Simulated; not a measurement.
# SeH2, r2SCANh: a self-consistent calculation at fixed positions

Program: an electronic-structure code (development build), plane waves with its own PAW datasets. The system is an isolated atom, molecule or cluster in a periodic box.

## Input

Lengths are in Å, energies in eV and positions fractional. Keys for the starting density, mixing and convergence are left out.

```yaml
crystal:
  lattice:
    - [8.856012, 0.0, 0.0]
    - [0.0, 9.240198, 0.0]
    - [0.0, 0.0, 8.939465]
  atoms:
    - { symbol: Se, position: [0.4278931, 0.495973311, 0.554934185] }
    - { symbol: H, position: [0.5721069, 0.410102295, 0.576101434] }
    - { symbol: H, position: [0.481013715, 0.589897705, 0.423898566] }
kpoints:
  mp_grid: { grid: [1, 1, 1], shift: [0, 0, 0] }
magnetization:
  spin_polarized: false
scf:
  occupations: { method: fermi_dirac, width: 0.038 }
hamiltonian:
  pseudopotentials: { kind: paw }
  xc: r2scanh
basis:
  ecutwfc: 500
```

## Result

- Free energy: -5509.4646 eV per cell, -1836.4882 eV per atom (its zero depends on the PAW datasets)
- Valence electrons: 18
- k-points at the start of the run: 1
- Spin: not polarised

Electrons near each atom are the smooth valence density's integral over a sphere (radii in Å: Se 1.40, H 0.66). The spheres may overlap, only waves up to 11 Å⁻¹ are summed, and the values aren't ionic charges.

| Atom | Electrons |
|---|---|
| Se 1 | 15.19 |
| H 2 | 0.66 |
| H 3 | 0.65 |

Long-wave Fourier components of the smooth valence density, as its integral over the cell times exp(-iG·r), in electrons:

| h k l | d, Å | Re | Im |
|---|---|---|---|
| 0 1 0 | 9.240 | -16.8 | -0.39 |
| 0 0 1 | 8.940 | -16.0 | 5.17 |
| 1 0 0 | 8.856 | -15.4 | -6.42 |
| 0 1 1 | 6.425 | 15.4 | -4.54 |
| 0 1 -1 | 6.425 | 14.6 | 5.31 |
| 1 1 0 | 6.394 | 14.5 | 6.42 |
| 1 -1 0 | 6.394 | 14.4 | 5.88 |
| 1 0 1 | 6.291 | 15.6 | 1.36 |
| 1 0 -1 | 6.291 | 11.8 | 10.2 |
| 1 1 1 | 5.200 | -15.1 | -1.56 |
| 1 1 -1 | 5.200 | -10.7 | -10.0 |
| 1 -1 1 | 5.200 | -14.4 | -1.08 |
| 1 -1 -1 | 5.200 | -11.4 | -9.43 |
| 0 2 0 | 4.620 | 14.0 | 0.68 |

This state isn't known to be the ground state.
